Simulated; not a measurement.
# Rh4Ce4Ge3Sn, a composed functional: a self-consistent calculation at fixed positions

Program: an electronic-structure code (development build), plane waves with its own PAW datasets. The cell is a crystal's, with a point defect. It was generated, and needn't be a real material.

## Input

Lengths are in Å, energies in eV and positions fractional. Keys for the starting density, mixing and convergence are left out.

```yaml
crystal:
  lattice:
    - [7.418042, 0.001703, -0.001449]
    - [0.001024, 4.466669, -0.002046]
    - [-0.001389, -0.003262, 7.113413]
  atoms:
    - { symbol: Rh, position: [0.644286, 0.221821, 0.429239] }
    - { symbol: Rh, position: [0.86541, 0.741084, 0.926183] }
    - { symbol: Rh, position: [0.138249, 0.274224, 0.061688] }
    - { symbol: Rh, position: [0.350461, 0.780485, 0.585578] }
    - { symbol: Ce, position: [0.962974, 0.328963, 0.64899] }
    - { symbol: Ce, position: [0.525547, 0.765052, 0.175011] }
    - { symbol: Ce, position: [0.474213, 0.255357, 0.861456] }
    - { symbol: Ce, position: [0.017794, 0.738864, 0.30863] }
    - { symbol: Ge, position: [0.292888, 0.268294, 0.388294] }
    - { symbol: Ge, position: [0.192058, 0.691372, 0.915635] }
    - { symbol: Ge, position: [0.791318, 0.219942, 0.108038] }
    - { symbol: Sn, position: [0.700713, 0.772429, 0.604183] }
kpoints:
  mp_grid: { grid: [3, 4, 3], shift: [0.5, 0.0, 0.0] }
magnetization:
  spin_polarized: false
scf:
  occupations: { method: fermi_dirac }
  lower_state_search: "off"
hamiltonian:
  pseudopotentials: { kind: paw }
  xc:
    exchange: { pbe: { weight: 1.0, kappa: 0.52, mu: 0.2668 } }
    correlation: pbesol
basis:
  ecutwfc: 420
```

## Result

- Free energy: -71233.8317 eV per cell, -5936.1526 eV per atom (its zero depends on the PAW datasets)
- Energy extrapolated to zero smearing: -71233.4800 eV per cell
- Valence electrons: 172
- k-points at the start of the run: 19
- Spin: not polarised

Electrons near each atom are the smooth valence density's integral over a sphere (radii in Å: Rh 1.40, Ce 1.40, Ge 1.40, Sn 1.40). The spheres may overlap, only waves up to 11 Å⁻¹ are summed, and the values aren't ionic charges.

| Atom | Electrons |
|---|---|
| Rh 1 | 16.54 |
| Rh 2 | 16.48 |
| Rh 3 | 16.61 |
| Rh 4 | 16.30 |
| Ce 5 | 9.57 |
| Ce 6 | 9.53 |
| Ce 7 | 9.49 |
| Ce 8 | 9.53 |
| Ge 9 | 13.10 |
| Ge 10 | 13.53 |
| Ge 11 | 13.23 |
| Sn 12 | 12.80 |

Long-wave Fourier components of the smooth valence density, as its integral over the cell times exp(-iG·r), in electrons:

| h k l | d, Å | Re | Im |
|---|---|---|---|
| 1 0 0 | 7.418 | 2.20 | 0.52 |
| 0 0 1 | 7.113 | 3.76 | -2.46 |
| 1 0 -1 | 5.135 | 26.2 | -2.45 |
| 1 0 1 | 5.133 | 27.5 | -1.90 |
| 0 1 0 | 4.467 | -3.36 | -0.55 |
| 1 1 0 | 3.827 | -8.39 | 10.8 |
| 1 -1 0 | 3.826 | -10.4 | 6.07 |
| 0 1 -1 | 3.784 | 19.6 | 4.85 |
| 0 1 1 | 3.781 | -32.2 | -2.56 |
| 2 0 0 | 3.709 | -21.6 | -0.55 |
| 0 0 2 | 3.557 | 30.5 | -0.39 |
| 1 1 -1 | 3.372 | -5.41 | 8.37 |
| 1 -1 1 | 3.370 | 8.43 | -1.06 |
| 1 1 1 | 3.369 | -0.16 | 4.19 |

This state isn't known to be the ground state.
